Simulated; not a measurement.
# Hg8I4O4, PBE: a self-consistent calculation at fixed positions

Program: an electronic-structure code (development build), plane waves with its own PAW datasets. The cell is strained, with displaced atoms. It was generated, and needn't be a real material.

## Input

Lengths are in Å, energies in eV and positions fractional. Keys for the starting density, mixing and convergence are left out.

```yaml
crystal:
  lattice:
    - [0.126336, 6.659977, 0.098879]
    - [8.667573, -3.170707, 0.066534]
    - [1.251239, -0.068566, -6.580295]
  atoms:
    - { symbol: Hg, position: [0.749994, 0.84233, 0.785135] }
    - { symbol: Hg, position: [0.901268, 0.14492, 0.734955] }
    - { symbol: Hg, position: [0.239649, 0.143223, 0.21891] }
    - { symbol: Hg, position: [0.09905, 0.848173, 0.281351] }
    - { symbol: Hg, position: [0.334348, 0.489044, 0.787219] }
    - { symbol: Hg, position: [0.854072, 0.507961, 0.708718] }
    - { symbol: Hg, position: [0.65624, 0.513008, 0.204204] }
    - { symbol: Hg, position: [0.142467, 0.497395, 0.290296] }
    - { symbol: I, position: [0.44523, 0.224731, 0.677014] }
    - { symbol: I, position: [0.217801, 0.775027, 0.826713] }
    - { symbol: I, position: [0.549712, 0.766455, 0.319031] }
    - { symbol: I, position: [0.774704, 0.223689, 0.173582] }
    - { symbol: O, position: [0.655881, 0.607116, 0.844034] }
    - { symbol: O, position: [0.050185, 0.402753, 0.658601] }
    - { symbol: O, position: [0.345809, 0.394361, 0.149123] }
    - { symbol: O, position: [0.951737, 0.60589, 0.338915] }
kpoints:
  mp_grid: { grid: [3, 2, 3], shift: [0.0, 0.0, 0.5] }
magnetization:
  spin_polarized: false
scf:
  occupations: { method: gaussian, width: 0.1338 }
  lower_state_search: "off"
hamiltonian:
  pseudopotentials: { kind: paw }
  xc: pbe
basis:
  ecutwfc: 420
```

## Result

- Free energy: -142821.6330 eV per cell, -8926.3521 eV per atom (its zero depends on the PAW datasets)
- Energy extrapolated to zero smearing: -142821.6330 eV per cell
- Valence electrons: 252
- k-points at the start of the run: 10
- Spin: not polarised

Electrons near each atom are the smooth valence density's integral over a sphere (radii in Å: Hg 1.40, I 1.40, O 0.95). The spheres may overlap, only waves up to 11 Å⁻¹ are summed, and the values aren't ionic charges.

| Atom | Electrons |
|---|---|
| Hg 1 | 18.66 |
| Hg 2 | 18.54 |
| Hg 3 | 18.60 |
| Hg 4 | 18.64 |
| Hg 5 | 18.70 |
| Hg 6 | 18.81 |
| Hg 7 | 18.69 |
| Hg 8 | 18.79 |
| I 9 | 15.09 |
| I 10 | 15.10 |
| I 11 | 15.11 |
| I 12 | 15.09 |
| O 13 | 5.66 |
| O 14 | 5.71 |
| O 15 | 5.61 |
| O 16 | 5.72 |

Long-wave Fourier components of the smooth valence density, as the integral over the cell of the density times exp(-iG·r), in electrons:

| h k l | d, Å | Re | Im |
|---|---|---|---|
| 0 1 0 | 8.593 | -39.6 | 2.75 |
| 0 0 1 | 6.594 | 3.73 | 0.31 |
| 1 0 0 | 6.295 | 14.5 | -0.68 |
| 1 -1 0 | 6.120 | 11.9 | -0.97 |
| 0 1 1 | 5.737 | 3.27 | -1.18 |
| 0 1 -1 | 4.840 | -0.52 | -0.46 |
| 1 -1 -1 | 4.697 | 32.9 | 1.00 |
| 1 0 1 | 4.640 | -30.3 | 2.30 |
| 1 0 -1 | 4.471 | 12.6 | 1.72 |
| 1 1 0 | 4.434 | 3.63 | -0.29 |
| 1 -1 1 | 4.301 | -11.7 | 2.25 |
| 0 2 0 | 4.296 | -0.60 | -4.47 |
| 1 -2 0 | 4.255 | 5.29 | -1.93 |
| 0 2 1 | 3.927 | -4.44 | -0.81 |

This state isn't known to be the ground state.
